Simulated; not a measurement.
# Pt2Se3Si, a composed functional: a self-consistent calculation at fixed positions

Program: an electronic-structure code (development build), plane waves with its own PAW datasets. The cell is a crystal's, with a point defect. It was generated, and needn't be a real material.

## Input

Lengths are in Å, energies in eV and positions fractional. Keys for the starting density, mixing and convergence are left out.

```yaml
crystal:
  lattice:
    - [3.770825, 0.001378, -5.018429]
    - [-1.842758, 3.261458, 0.030502]
    - [3.655745, 0.030687, 4.933767]
  atoms:
    - { symbol: Pt, position: [0.994426, 0.984913, 0.996057] }
    - { symbol: Pt, position: [0.511929, 0.99895, 0.505188] }
    - { symbol: Se, position: [0.037386, 0.648625, 0.295186] }
    - { symbol: Se, position: [0.529627, 0.673975, 0.772573] }
    - { symbol: Se, position: [0.467725, 0.353669, 0.211198] }
    - { symbol: Si, position: [0.933799, 0.287253, 0.710867] }
kpoints:
  mp_grid: { grid: [4, 6, 4], shift: [0.0, 0.0, 0.5] }
magnetization:
  spin_polarized: false
scf:
  occupations: { method: fermi_dirac, width: 0.0177 }
  lower_state_search: "off"
hamiltonian:
  pseudopotentials: { kind: paw }
  xc: { exchange: r2scan, correlation: pbe }
total_charge: -1
basis:
  ecutwfc: 500
```

## Result

- Free energy: -42130.8031 eV per cell, -7021.8005 eV per atom (its zero depends on the PAW datasets)
- Energy extrapolated to zero smearing: -42130.8028 eV per cell
- Valence electrons: 89
- k-points at the start of the run: 48
- Spin: not polarised

Electrons near each atom are the smooth valence density's integral over a sphere (radii in Å: Pt 1.40, Se 1.40, Si 1.40). The spheres may overlap, only waves up to 11 Å⁻¹ are summed, and the values aren't ionic charges.

| Atom | Electrons |
|---|---|
| Pt 1 | 17.32 |
| Pt 2 | 17.47 |
| Se 3 | 15.28 |
| Se 4 | 15.36 |
| Se 5 | 15.22 |
| Si 6 | 3.56 |

Long-wave Fourier components of the smooth valence density, as its integral over the cell times exp(-iG·r), in electrons:

| h k l | d, Å | Re | Im |
|---|---|---|---|
| 1 0 0 | 5.474 | -11.2 | -0.71 |
| 0 0 1 | 5.388 | 0.80 | -9.67 |
| 1 0 -1 | 4.975 | 29.3 | 10.7 |
| 1 -1 0 | 3.524 | 6.26 | -4.67 |
| 0 1 -1 | 3.486 | 8.52 | -10.8 |
| 0 1 0 | 3.269 | 4.02 | 10.2 |
| 1 0 1 | 3.240 | 8.14 | -9.94 |
| 1 -1 1 | 3.216 | 4.67 | 5.81 |
| 2 0 -1 | 2.973 | -1.48 | 11.7 |
| 1 0 -2 | 2.932 | 9.69 | -5.61 |
| 1 -1 -1 | 2.740 | 46.3 | -5.96 |
| 2 0 0 | 2.737 | 48.2 | -4.62 |
| 2 -1 0 | 2.730 | -6.70 | -7.81 |
| 1 1 -1 | 2.725 | -6.03 | -3.60 |

This state isn't known to be the ground state.
